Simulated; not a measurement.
# BaTiN3, HSE06: a self-consistent calculation at fixed positions

Program: an electronic-structure code (development build), plane waves with its own PAW datasets. The cell is a known structure type with other elements put in, at an estimated volume. It was generated, and needn't be a real material.

## Input

Lengths are in Å, energies in eV and positions fractional. Keys for the starting density, mixing and convergence are left out.

```yaml
crystal:
  lattice:
    - [-4.03358741, 0.0, 0.0]
    - [0.0, -2.8704183, 2.87800457]
    - [0.0, 2.8704183, 2.87800457]
  atoms:
    - { symbol: Ba, position: [0.0, 0.0, 0.0], spin: 0.0 }
    - { symbol: Ti, position: [0.5, 0.5169, 0.5169], spin: 1.0 }
    - { symbol: "N", position: [0.0, 0.401, 0.401], spin: 0.0 }
    - { symbol: "N", position: [0.5, 0.9926, 0.5046], spin: 0.0 }
    - { symbol: "N", position: [0.5, 0.5046, 0.9926], spin: 0.0 }
kpoints:
  mp_grid: { grid: [5, 5, 5], shift: [0, 0, 0] }
magnetization:
  spin_polarized: true
scf:
  occupations: { method: fermi_dirac }
hamiltonian:
  pseudopotentials: { kind: paw }
  xc: hse06
basis:
  ecutwfc: 420
```

## Result

- Free energy: -9604.7232 eV per cell, -1920.9446 eV per atom (its zero depends on the PAW datasets)
- Energy extrapolated to zero smearing: -9604.6984 eV per cell
- Valence electrons: 37
- k-points at the start of the run: 27
- Spin: collinear
- Total spin moment of the cell: about -1.0 μB

Electrons near each atom are the smooth valence density's integral over a sphere (radii in Å: Ba 1.40, Ti 1.40, N 1.02). The spheres may overlap, only waves up to 11 Å⁻¹ are summed, and the values aren't ionic charges. The spin moments are the program's own, from other spheres that don't overlap.

| Atom | Electrons | Spin moment, μB |
|---|---|---|
| Ba 1 | 7.54 | -0.03 |
| Ti 2 | 11.71 | 0.13 |
| N 3 | 4.69 | 0.26 |
| N 4 | 4.73 | -0.61 |
| N 5 | 4.73 | -0.61 |

Long-wave Fourier components of the smooth valence density, as its integral over the cell times exp(-iG·r), in electrons:

| h k l | d, Å | Re | Im |
|---|---|---|---|
| 0 0 1 | 4.065 | -6.67 | -1.13 |
| 0 1 0 | 4.065 | -6.67 | -1.13 |
| 1 0 0 | 4.034 | -7.54 | 0.00 |
| 0 1 1 | 2.878 | 4.36 | 1.48 |
| 0 1 -1 | 2.870 | 6.89 | 0.00 |
| 1 0 1 | 2.863 | 7.42 | -2.89 |
| 1 0 -1 | 2.863 | 7.42 | 2.89 |
| 1 1 0 | 2.863 | 7.42 | -2.89 |
| 1 -1 0 | 2.863 | 7.42 | 2.89 |
| 1 1 1 | 2.343 | 2.29 | 3.74 |
| 1 -1 -1 | 2.343 | 2.29 | -3.74 |
| 1 1 -1 | 2.339 | 4.03 | 0.00 |
| 1 -1 1 | 2.339 | 4.03 | 0.00 |
| 0 0 2 | 2.032 | 10.6 | 1.14 |

A later search on this cell and these settings reached a state 99 meV per atom lower, so the state above isn't the ground state. A hybrid can settle in a wrong state on a partly filled d or f shell, so these values are doubtful.
